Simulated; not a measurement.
# Sn2Lu2Au2Re, BLYP: a self-consistent calculation at fixed positions

Program: an electronic-structure code (development build), plane waves with its own PAW datasets. The cell is a crystal's, with a point defect. It was generated, and needn't be a real material.

## Input

Lengths are in Å, energies in eV and positions fractional. Keys for the starting density, mixing and convergence are left out.

```yaml
crystal:
  lattice:
    - [-3.410787, 0.083785, 3.292452]
    - [3.492985, 0.112736, 3.37465]
    - [0.028951, 6.814413, 0.196521]
  atoms:
    - { symbol: Sn, position: [0.969951, 0.025934, 0.964636] }
    - { symbol: Sn, position: [0.512027, 0.542903, 0.486397] }
    - { symbol: Lu, position: [0.000296, 0.034389, 0.515066] }
    - { symbol: Lu, position: [0.486984, 0.506049, 0.989829] }
    - { symbol: Au, position: [0.01129, 0.544533, 0.250989] }
    - { symbol: Au, position: [0.450263, 0.930616, 0.742981] }
    - { symbol: Re, position: [0.553044, 0.026468, 0.2] }
kpoints:
  mp_grid: { grid: [4, 4, 3], shift: [0.5, 0.5, 0.0] }
magnetization:
  spin_polarized: false
scf:
  occupations: { method: fermi_dirac }
  lower_state_search: "off"
hamiltonian:
  pseudopotentials: { kind: paw }
  xc: blyp
basis:
  ecutwfc: 420
```

## Result

- Free energy: -78837.7788 eV per cell, -11262.5398 eV per atom (its zero depends on the PAW datasets)
- Energy extrapolated to zero smearing: -78837.7103 eV per cell
- Valence electrons: 131
- k-points at the start of the run: 24
- Spin: not polarised

Electrons near each atom are the smooth valence density's integral over a sphere (radii in Å: Sn 1.40, Lu 1.40, Au 1.40, Re 1.40). The spheres may overlap, only waves up to 11 Å⁻¹ are summed, and the values aren't ionic charges.

| Atom | Electrons |
|---|---|
| Sn 1 | 12.48 |
| Sn 2 | 12.34 |
| Lu 3 | 22.92 |
| Lu 4 | 23.09 |
| Au 5 | 17.93 |
| Au 6 | 18.11 |
| Re 7 | 13.66 |

Long-wave Fourier components of the smooth valence density, as its integral over the cell times exp(-iG·r), in electrons:

| h k l | d, Å | Re | Im |
|---|---|---|---|
| 0 0 1 | 6.806 | 3.07 | -7.42 |
| 0 1 0 | 4.850 | 10.6 | 6.38 |
| 1 0 0 | 4.736 | -10.5 | -0.88 |
| 0 1 1 | 4.041 | -19.7 | 20.4 |
| 1 0 1 | 3.955 | -15.8 | -13.9 |
| 0 1 -1 | 3.864 | -13.9 | -20.1 |
| 1 0 -1 | 3.823 | -28.4 | 15.2 |
| 1 -1 0 | 3.451 | 18.8 | 11.6 |
| 0 0 2 | 3.403 | 19.9 | -2.32 |
| 1 1 0 | 3.329 | 23.8 | -5.73 |
| 1 -1 -1 | 3.087 | 1.36 | -11.6 |
| 1 -1 1 | 3.069 | -5.70 | 11.5 |
| 1 1 1 | 3.061 | 15.1 | 22.5 |
| 1 1 -1 | 2.924 | -16.5 | -4.11 |

This state isn't known to be the ground state.
